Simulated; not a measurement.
# Y4Ir4Bi2, ωPBEh: a self-consistent calculation at fixed positions

Program: an electronic-structure code (development build), plane waves with its own PAW datasets. The cell is a known structure type with other elements put in, at an estimated volume. It was generated, and needn't be a real material.

## Input

Lengths are in Å, energies in eV and positions fractional. Keys for the starting density, mixing and convergence are left out.

```yaml
crystal:
  lattice:
    - [7.771686, 0.0, 0.0]
    - [0.0, 7.771686, 0.0]
    - [0.0, 0.0, 3.699553]
  atoms:
    - { symbol: "Y", position: [0.1734, 0.6734, 0.5] }
    - { symbol: "Y", position: [0.3266, 0.1734, 0.5] }
    - { symbol: "Y", position: [0.8266, 0.3266, 0.5] }
    - { symbol: "Y", position: [0.6734, 0.8266, 0.5] }
    - { symbol: Ir, position: [0.3749, 0.8749, 0.0] }
    - { symbol: Ir, position: [0.1251, 0.3749, 0.0] }
    - { symbol: Ir, position: [0.6251, 0.1251, 0.0] }
    - { symbol: Ir, position: [0.8749, 0.6251, 0.0] }
    - { symbol: Bi, position: [0.0, 0.0, 0.0] }
    - { symbol: Bi, position: [0.5, 0.5, 0.0] }
kpoints:
  mp_grid: { grid: [1, 1, 3], shift: [0, 0, 0] }
magnetization:
  spin_polarized: false
scf:
  occupations: { method: cold, width: 0.0837 }
hamiltonian:
  pseudopotentials: { kind: paw }
  xc: wpbeh
basis:
  ecutwfc: 420
```

## Result

The hybrid ran on the mesh above. Its free energy and density were then corrected to a 3×3×5 mesh, by adding the change that a PBE run showed between the two meshes.

- Free energy: -87886.8223 eV per cell, -8788.6822 eV per atom (its zero depends on the PAW datasets)
- Valence electrons: 142
- k-points at the start of the run: 2
- Spin: not polarised

Electrons near each atom are the smooth valence density's integral over a sphere (radii in Å: Y 1.40, Ir 1.40, Bi 1.40). The spheres may overlap, only waves up to 11 Å⁻¹ are summed, and the values aren't ionic charges.

| Atom | Electrons |
|---|---|
| Y 1 | 8.91 |
| Y 2 | 8.91 |
| Y 3 | 8.91 |
| Y 4 | 8.91 |
| Ir 5 | 16.04 |
| Ir 6 | 16.04 |
| Ir 7 | 16.04 |
| Ir 8 | 16.04 |
| Bi 9 | 12.86 |
| Bi 10 | 12.86 |

Long-wave Fourier components of the smooth valence density, as its integral over the cell times exp(-iG·r), in electrons:

| h k l | d, Å | Re | Im |
|---|---|---|---|
| 1 1 0 | 5.495 | -12.1 | 0.00 |
| 1 -1 0 | 5.495 | -12.1 | 0.00 |
| 0 2 0 | 3.886 | 4.29 | 0.00 |
| 2 0 0 | 3.886 | 4.29 | 0.00 |
| 0 0 1 | 3.700 | 41.2 | 0.00 |
| 1 2 0 | 3.476 | 14.6 | 0.00 |
| 1 -2 0 | 3.476 | -14.6 | 0.00 |
| 2 1 0 | 3.476 | -14.6 | 0.00 |
| 2 -1 0 | 3.476 | 14.6 | 0.00 |
| 1 1 1 | 3.069 | 0.36 | 0.00 |
| 1 1 -1 | 3.069 | 0.36 | 0.00 |
| 1 -1 1 | 3.069 | 0.36 | 0.00 |
| 1 -1 -1 | 3.069 | 0.36 | 0.00 |
| 2 2 0 | 2.748 | 20.6 | 0.00 |

This state isn't known to be the ground state.
